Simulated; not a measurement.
# Mn2As2Zn, revPBE with spin-orbit coupling: a self-consistent calculation at fixed positions

Program: an electronic-structure code (development build), plane waves with its own PAW datasets. The cell is strained, with displaced atoms. It was generated, and needn't be a real material.

## Input

Lengths are in Å, energies in eV and positions fractional. Keys for the starting density, mixing and convergence are left out.

```yaml
crystal:
  lattice:
    - [4.133878, 0.006877, -0.029707]
    - [-2.060983, 3.63605, -0.003511]
    - [-0.04763, -0.033999, 6.611184]
  atoms:
    - { symbol: Mn, position: [0.321793, 0.604328, 0.392218] }
    - { symbol: Mn, position: [0.701356, 0.328529, 0.633127] }
    - { symbol: As, position: [0.347077, 0.689037, 0.742455] }
    - { symbol: As, position: [0.566135, 0.315121, 0.244342] }
    - { symbol: Zn, position: [0.020432, 0.024817, 0.042992] }
kpoints:
  mp_grid: { grid: [5, 5, 3], shift: [0.5, 0.0, 0.5] }
magnetization:
  noncollinear: true
  spin_orbit: true
scf:
  occupations: { method: fermi_dirac }
hamiltonian:
  pseudopotentials: { kind: paw_fr }
  xc: revpbe
basis:
  ecutwfc: 420
```

## Result

- Free energy: -20845.5265 eV per cell, -4169.1053 eV per atom (its zero depends on the PAW datasets)
- Energy extrapolated to zero smearing: -20845.3679 eV per cell
- Valence electrons: 72
- k-points at the start of the run: 38
- Spin: spinor wavefunctions, with every site's spin moment under 0.01 μB

Electrons near each atom are the smooth valence density's integral over a sphere (radii in Å: Mn 1.40, As 1.40, Zn 1.40). The spheres may overlap, only waves up to 11 Å⁻¹ are summed, and the values aren't ionic charges.

| Atom | Electrons |
|---|---|
| Mn 1 | 14.58 |
| Mn 2 | 14.33 |
| As 3 | 14.20 |
| As 4 | 14.29 |
| Zn 5 | 11.00 |

Long-wave Fourier components of the smooth valence density, as its integral over the cell times exp(-iG·r), in electrons:

| h k l | d, Å | Re | Im |
|---|---|---|---|
| 0 0 1 | 6.610 | -9.58 | -1.32 |
| 0 1 0 | 3.639 | -14.2 | -4.47 |
| 1 0 0 | 3.599 | -16.0 | -5.23 |
| 1 -1 0 | 3.590 | -7.26 | 1.48 |
| 0 0 2 | 3.305 | -12.3 | -6.53 |
| 0 1 -1 | 3.202 | 26.9 | -0.41 |
| 1 0 -1 | 3.185 | 15.2 | -1.69 |
| 0 1 1 | 3.175 | 9.83 | -1.32 |
| 1 -1 -1 | 3.164 | 22.0 | 8.53 |
| 1 -1 1 | 3.145 | 8.45 | -15.7 |
| 1 0 1 | 3.138 | 12.7 | 1.99 |
| 0 1 -2 | 2.459 | 25.4 | 6.95 |
| 1 0 -2 | 2.456 | 3.09 | 4.06 |
| 1 -1 -2 | 2.441 | 26.0 | 2.96 |

A later search on this cell and these settings reached a state 391 meV per atom lower, so the state above isn't the ground state.
